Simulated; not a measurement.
# Sc2Zn2Si2, r2SCAN: a self-consistent calculation at fixed positions

Program: an electronic-structure code (development build), plane waves with its own PAW datasets. The cell is a known structure type with other elements put in, at an estimated volume, with no exact symmetry. It was generated, and needn't be a real material.

## Input

Lengths are in Å, energies in eV and positions fractional. Keys for the starting density, mixing and convergence are left out.

```yaml
crystal:
  lattice:
    - [2.25603526, 3.81892933, 0.04143987]
    - [-2.21616409, 3.79591055, 0.06087231]
    - [-0.03124939, 0.09498955, 7.10203352]
  atoms:
    - { symbol: Sc, position: [0.027576, 0.029084, 0.227738] }
    - { symbol: Sc, position: [0.970517, 0.024203, 0.785547] }
    - { symbol: Zn, position: [0.292758, 0.347747, 0.056238] }
    - { symbol: Zn, position: [0.635841, 0.61919, 0.588089] }
    - { symbol: Si, position: [0.264257, 0.398333, 0.520536] }
    - { symbol: Si, position: [0.686364, 0.62578, 0.98107] }
kpoints:
  mp_grid: { grid: [5, 5, 3], shift: [0.5, 0.5, 0.0] }
magnetization:
  spin_polarized: false
scf:
  occupations: { method: cold, width: 0.0163 }
  lower_state_search: "off"
hamiltonian:
  pseudopotentials: { kind: paw }
  xc: r2scan
basis:
  ecutwfc: 500
```

## Result

- Free energy: -12211.8185 eV per cell, -2035.3031 eV per atom (its zero depends on the PAW datasets)
- Energy extrapolated to zero smearing: -12211.8186 eV per cell
- Valence electrons: 54
- k-points at the start of the run: 38
- Spin: not polarised

Electrons near each atom are the smooth valence density's integral over a sphere (radii in Å: Sc 1.40, Zn 1.40, Si 1.40). The spheres may overlap, only waves up to 11 Å⁻¹ are summed, and the values aren't ionic charges.

| Atom | Electrons |
|---|---|
| Sc 1 | 9.41 |
| Sc 2 | 9.48 |
| Zn 3 | 11.42 |
| Zn 4 | 11.39 |
| Si 5 | 3.16 |
| Si 6 | 3.31 |

Long-wave Fourier components of the smooth valence density, as its integral over the cell times exp(-iG·r), in electrons:

| h k l | d, Å | Re | Im |
|---|---|---|---|
| 0 0 1 | 7.100 | 4.51 | 2.64 |
| 1 0 0 | 3.874 | 5.23 | -2.09 |
| 0 1 0 | 3.838 | -0.45 | -3.64 |
| 1 1 0 | 3.806 | 6.50 | -4.70 |
| 0 0 2 | 3.550 | 1.00 | -13.2 |
| 1 0 1 | 3.409 | -4.14 | -13.5 |
| 0 1 1 | 3.407 | -2.60 | -12.7 |
| 1 1 1 | 3.393 | 2.08 | 13.3 |
| 1 0 -1 | 3.392 | 13.9 | -8.51 |
| 0 1 -1 | 3.347 | 9.31 | -8.65 |
| 1 1 -1 | 3.318 | -6.93 | 9.17 |
| 0 1 2 | 2.634 | -16.6 | 8.24 |
| 1 1 2 | 2.632 | -17.7 | 7.11 |
| 1 0 2 | 2.625 | -14.9 | 3.59 |

This state isn't known to be the ground state.
